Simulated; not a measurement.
# Hg2O4B, r2SCAN: a self-consistent calculation at fixed positions

Program: an electronic-structure code (development build), plane waves with its own PAW datasets. The cell is a crystal's, with a point defect. It was generated, and needn't be a real material.

## Input

Lengths are in Å, energies in eV and positions fractional. Keys for the starting density, mixing and convergence are left out.

```yaml
crystal:
  lattice:
    - [2.411428, 2.814943, -0.017013]
    - [2.348927, -2.763765, -0.003593]
    - [2.402861, 0.041914, -6.98126]
  atoms:
    - { symbol: Hg, position: [0.976965, 0.996144, 0.991395] }
    - { symbol: Hg, position: [0.000729, 0.041877, 0.507881] }
    - { symbol: O, position: [0.435495, 0.502675, 0.348158] }
    - { symbol: O, position: [0.481163, 0.511335, 0.881244] }
    - { symbol: O, position: [0.517073, 0.501491, 0.124643] }
    - { symbol: O, position: [0.561778, 0.535559, 0.620632] }
    - { symbol: B, position: [0.857825, 0.404179, 0.257239] }
kpoints:
  mp_grid: { grid: [5, 5, 3], shift: [0.5, 0.0, 0.5] }
magnetization:
  spin_polarized: false
scf:
  occupations: { method: cold, width: 0.1173 }
  lower_state_search: "off"
hamiltonian:
  pseudopotentials: { kind: paw }
  xc: r2scan
basis:
  ecutwfc: 500
```

## Result

- Free energy: -30070.4080 eV per cell, -4295.7726 eV per atom (its zero depends on the PAW datasets)
- Energy extrapolated to zero smearing: -30070.4059 eV per cell
- Valence electrons: 67
- k-points at the start of the run: 38
- Spin: not polarised

Electrons near each atom are the smooth valence density's integral over a sphere (radii in Å: Hg 1.40, O 0.95, B 1.15). The spheres may overlap, only waves up to 11 Å⁻¹ are summed, and the values aren't ionic charges.

| Atom | Electrons |
|---|---|
| Hg 1 | 18.49 |
| Hg 2 | 18.65 |
| O 3 | 5.64 |
| O 4 | 5.40 |
| O 5 | 5.58 |
| O 6 | 5.42 |
| B 7 | 2.63 |

Long-wave Fourier components of the smooth valence density, as its integral over the cell times exp(-iG·r), in electrons:

| h k l | d, Å | Re | Im |
|---|---|---|---|
| 0 0 1 | 6.971 | 0.65 | -1.41 |
| 1 0 1 | 3.548 | -2.22 | 2.64 |
| 1 0 0 | 3.533 | 10.6 | 2.99 |
| 0 0 2 | 3.485 | 25.3 | -0.01 |
| 0 1 1 | 3.471 | -1.74 | 6.70 |
| 0 1 0 | 3.467 | 7.27 | -2.64 |
| 1 0 2 | 2.888 | 27.7 | 1.87 |
| 1 0 -1 | 2.863 | 0.00 | 0.51 |
| 0 1 2 | 2.841 | 25.2 | -1.86 |
| 0 1 -1 | 2.833 | 1.15 | 0.30 |
| 1 -1 0 | 2.789 | 37.7 | 5.66 |
| 1 -1 1 | 2.593 | 1.67 | -0.25 |
| 1 -1 -1 | 2.585 | 0.34 | -3.15 |
| 1 1 1 | 2.380 | 2.59 | 5.21 |

This state isn't known to be the ground state.
